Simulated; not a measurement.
# SbAgO6Ba2, r2SCAN: a self-consistent calculation at fixed positions

Program: an electronic-structure code (development build), plane waves with its own PAW datasets. The cell is a known structure type with other elements put in, at an estimated volume. It was generated, and needn't be a real material.

## Input

Lengths are in Å, energies in eV and positions fractional. Keys for the starting density, mixing and convergence are left out.

```yaml
crystal:
  lattice:
    - [0.0, 4.225328, 4.225328]
    - [4.225328, 0.0, 4.225328]
    - [4.225328, 4.225328, 0.0]
  atoms:
    - { symbol: Sb, position: [0.5, 0.5, 0.5] }
    - { symbol: Ag, position: [0.0, 0.0, 0.0] }
    - { symbol: O, position: [0.75, 0.25, 0.25] }
    - { symbol: O, position: [0.25, 0.75, 0.25] }
    - { symbol: O, position: [0.25, 0.75, 0.75] }
    - { symbol: O, position: [0.75, 0.25, 0.75] }
    - { symbol: O, position: [0.25, 0.25, 0.75] }
    - { symbol: O, position: [0.75, 0.75, 0.25] }
    - { symbol: Ba, position: [0.25, 0.25, 0.25] }
    - { symbol: Ba, position: [0.75, 0.75, 0.75] }
kpoints:
  mp_grid: { grid: [4, 4, 4], shift: [0.0, 0.0, 0.0] }
magnetization:
  spin_polarized: false
scf:
  occupations: { method: fermi_dirac }
  lower_state_search: "off"
hamiltonian:
  pseudopotentials: { kind: paw }
  xc: r2scan
basis:
  ecutwfc: 500
```

## Result

- Free energy: -29445.9856 eV per cell, -2944.5986 eV per atom (its zero depends on the PAW datasets)
- Energy extrapolated to zero smearing: -29445.9460 eV per cell
- Valence electrons: 90
- k-points at the start of the run: 8
- Spin: not polarised

Electrons near each atom are the smooth valence density's integral over a sphere (radii in Å: Sb 1.40, Ag 1.40, O 0.95, Ba 1.40). The spheres may overlap, only waves up to 11 Å⁻¹ are summed, and the values aren't ionic charges.

| Atom | Electrons |
|---|---|
| Sb 1 | 13.24 |
| Ag 2 | 18.27 |
| O 3 | 5.64 |
| O 4 | 5.64 |
| O 5 | 5.64 |
| O 6 | 5.64 |
| O 7 | 5.64 |
| O 8 | 5.64 |
| Ba 9 | 7.33 |
| Ba 10 | 7.33 |

Long-wave Fourier components of the smooth valence density, as its integral over the cell times exp(-iG·r), in electrons:

| h k l | d, Å | Re | Im |
|---|---|---|---|
| 0 0 1 | 4.879 | 4.23 | 0.00 |
| 0 1 0 | 4.879 | 4.23 | 0.00 |
| 1 0 0 | 4.879 | 4.23 | 0.00 |
| 1 1 1 | 4.879 | 4.23 | 0.00 |
| 0 1 1 | 4.225 | 25.3 | 0.00 |
| 1 0 1 | 4.225 | 25.3 | 0.00 |
| 1 1 0 | 4.225 | 25.3 | 0.00 |
| 0 1 -1 | 2.988 | 18.8 | 0.00 |
| 1 0 -1 | 2.988 | 18.8 | 0.00 |
| 1 1 2 | 2.988 | 18.8 | 0.00 |
| 1 2 1 | 2.988 | 18.8 | 0.00 |
| 1 -1 0 | 2.988 | 18.8 | 0.00 |
| 2 1 1 | 2.988 | 18.8 | 0.00 |
| 0 1 2 | 2.548 | 3.38 | 0.00 |

This state isn't known to be the ground state.
